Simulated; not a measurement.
# TeO2La2, PBE: a self-consistent calculation at fixed positions

Program: an electronic-structure code (development build), plane waves with its own PAW datasets. The cell matches entry 1522145 of the Crystallography Open Database, at 1.028 times its volume per atom.

## Input

Lengths are in Å, energies in eV and positions fractional. Keys for the starting density, mixing and convergence are left out.

```yaml
crystal:
  lattice:
    - [0.0, 4.161679, 0.0]
    - [4.161679, 0.0, 0.0]
    - [2.08084, 2.08084, -6.609269]
  atoms:
    - { symbol: Te, position: [0.0, 0.0, 0.0] }
    - { symbol: O, position: [0.25, 0.75, 0.5] }
    - { symbol: O, position: [0.75, 0.25, 0.5] }
    - { symbol: La, position: [0.34175, 0.34175, 0.3165] }
    - { symbol: La, position: [0.65825, 0.65825, 0.6835] }
kpoints:
  mp_grid: { grid: [5, 5, 3], shift: [0.0, 0.0, 0.5] }
magnetization:
  spin_polarized: false
scf:
  occupations: { method: gaussian, width: 0.0264 }
  lower_state_search: "off"
hamiltonian:
  pseudopotentials: { kind: paw }
  xc: pbe
basis:
  ecutwfc: 420
```

## Result

- Free energy: -20625.0605 eV per cell, -4125.0121 eV per atom (its zero depends on the PAW datasets)
- Energy extrapolated to zero smearing: -20625.0605 eV per cell
- Valence electrons: 50
- k-points at the start of the run: 24
- Spin: not polarised

Electrons near each atom are the smooth valence density's integral over a sphere (radii in Å: Te 1.40, O 0.95, La 1.40). The spheres may overlap, only waves up to 11 Å⁻¹ are summed, and the values aren't ionic charges.

| Atom | Electrons |
|---|---|
| Te 1 | 14.18 |
| O 2 | 5.68 |
| O 3 | 5.68 |
| La 4 | 8.22 |
| La 5 | 8.22 |

Long-wave Fourier components of the smooth valence density, as its integral over the cell times exp(-iG·r), in electrons:

| h k l | d, Å | Re | Im |
|---|---|---|---|
| 0 0 1 | 6.609 | -4.29 | 0.00 |
| 0 1 0 | 3.970 | 5.26 | 0.00 |
| 0 1 1 | 3.970 | 5.26 | 0.00 |
| 1 0 0 | 3.970 | 5.26 | 0.00 |
| 1 0 1 | 3.970 | 5.26 | 0.00 |
| 0 0 2 | 3.305 | 13.6 | 0.00 |
| 0 1 2 | 3.026 | 17.6 | 0.00 |
| 0 1 -1 | 3.026 | 17.6 | 0.00 |
| 1 0 2 | 3.026 | 17.6 | 0.00 |
| 1 0 -1 | 3.026 | 17.6 | 0.00 |
| 1 1 1 | 2.943 | 7.99 | 0.00 |
| 1 -1 0 | 2.943 | 7.99 | 0.00 |
| 1 1 0 | 2.688 | 14.2 | 0.00 |
| 1 1 2 | 2.688 | 14.2 | 0.00 |

This state isn't known to be the ground state.
